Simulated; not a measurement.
# Cs2TaI6, a composed functional: a self-consistent calculation at fixed positions

Program: an electronic-structure code (development build), plane waves with its own PAW datasets. The cell is a known structure type with other elements put in, then strained and with its atoms displaced. It was generated, and needn't be a real material.

## Input

Lengths are in Å, energies in eV and positions fractional. Keys for the starting density, mixing and convergence are left out.

```yaml
crystal:
  lattice:
    - [-0.046666, 5.743246, 5.916515]
    - [5.663413, 0.02726, 5.842589]
    - [5.727585, 5.733492, -0.036912]
  atoms:
    - { symbol: Cs, position: [0.234523, 0.225193, 0.257512] }
    - { symbol: Cs, position: [0.755298, 0.791199, 0.712072] }
    - { symbol: Ta, position: [0.99516, 0.001513, 0.021719] }
    - { symbol: I, position: [0.765256, 0.245881, 0.227924] }
    - { symbol: I, position: [0.240135, 0.746893, 0.266455] }
    - { symbol: I, position: [0.234397, 0.769903, 0.744948] }
    - { symbol: I, position: [0.799954, 0.2361, 0.721159] }
    - { symbol: I, position: [0.255918, 0.241854, 0.757588] }
    - { symbol: I, position: [0.765295, 0.77523, 0.233177] }
kpoints:
  mp_grid: { grid: [3, 3, 3], shift: [0.0, 0.5, 0.5] }
magnetization:
  spin_polarized: false
scf:
  occupations: { method: fermi_dirac }
  lower_state_search: "off"
hamiltonian:
  pseudopotentials: { kind: paw }
  xc: { exchange: r2scan, correlation: pbesol }
basis:
  ecutwfc: 500
```

## Result

- Free energy: -66585.2062 eV per cell, -7398.3562 eV per atom (its zero depends on the PAW datasets)
- Energy extrapolated to zero smearing: -66585.0939 eV per cell
- Valence electrons: 133
- k-points at the start of the run: 14
- Spin: not polarised

Electrons near each atom are the smooth valence density's integral over a sphere (radii in Å: Cs 1.40, Ta 1.40, I 1.40). The spheres may overlap, only waves up to 11 Å⁻¹ are summed, and the values aren't ionic charges.

| Atom | Electrons |
|---|---|
| Cs 1 | 6.69 |
| Cs 2 | 6.68 |
| Ta 3 | 10.94 |
| I 4 | 15.21 |
| I 5 | 15.14 |
| I 6 | 15.14 |
| I 7 | 15.15 |
| I 8 | 15.13 |
| I 9 | 15.17 |

Long-wave Fourier components of the smooth valence density, as its integral over the cell times exp(-iG·r), in electrons:

| h k l | d, Å | Re | Im |
|---|---|---|---|
| 1 0 0 | 6.722 | 21.3 | -0.54 |
| 0 0 1 | 6.707 | 8.54 | -1.42 |
| 1 1 1 | 6.651 | 12.1 | -1.44 |
| 0 1 0 | 6.610 | 20.2 | -0.48 |
| 1 1 0 | 5.897 | 27.3 | 0.44 |
| 1 0 1 | 5.725 | 26.7 | 1.18 |
| 0 1 1 | 5.718 | 26.3 | -1.20 |
| 1 0 -1 | 4.145 | -8.58 | 1.47 |
| 2 1 1 | 4.121 | -6.33 | 9.16 |
| 0 1 -1 | 4.094 | -7.59 | -1.88 |
| 1 2 1 | 4.066 | -7.11 | 3.54 |
| 1 1 2 | 4.052 | -7.27 | -5.28 |
| 1 -1 0 | 4.039 | -6.00 | 3.91 |
| 2 1 0 | 3.560 | 11.6 | -0.52 |

This state isn't known to be the ground state.
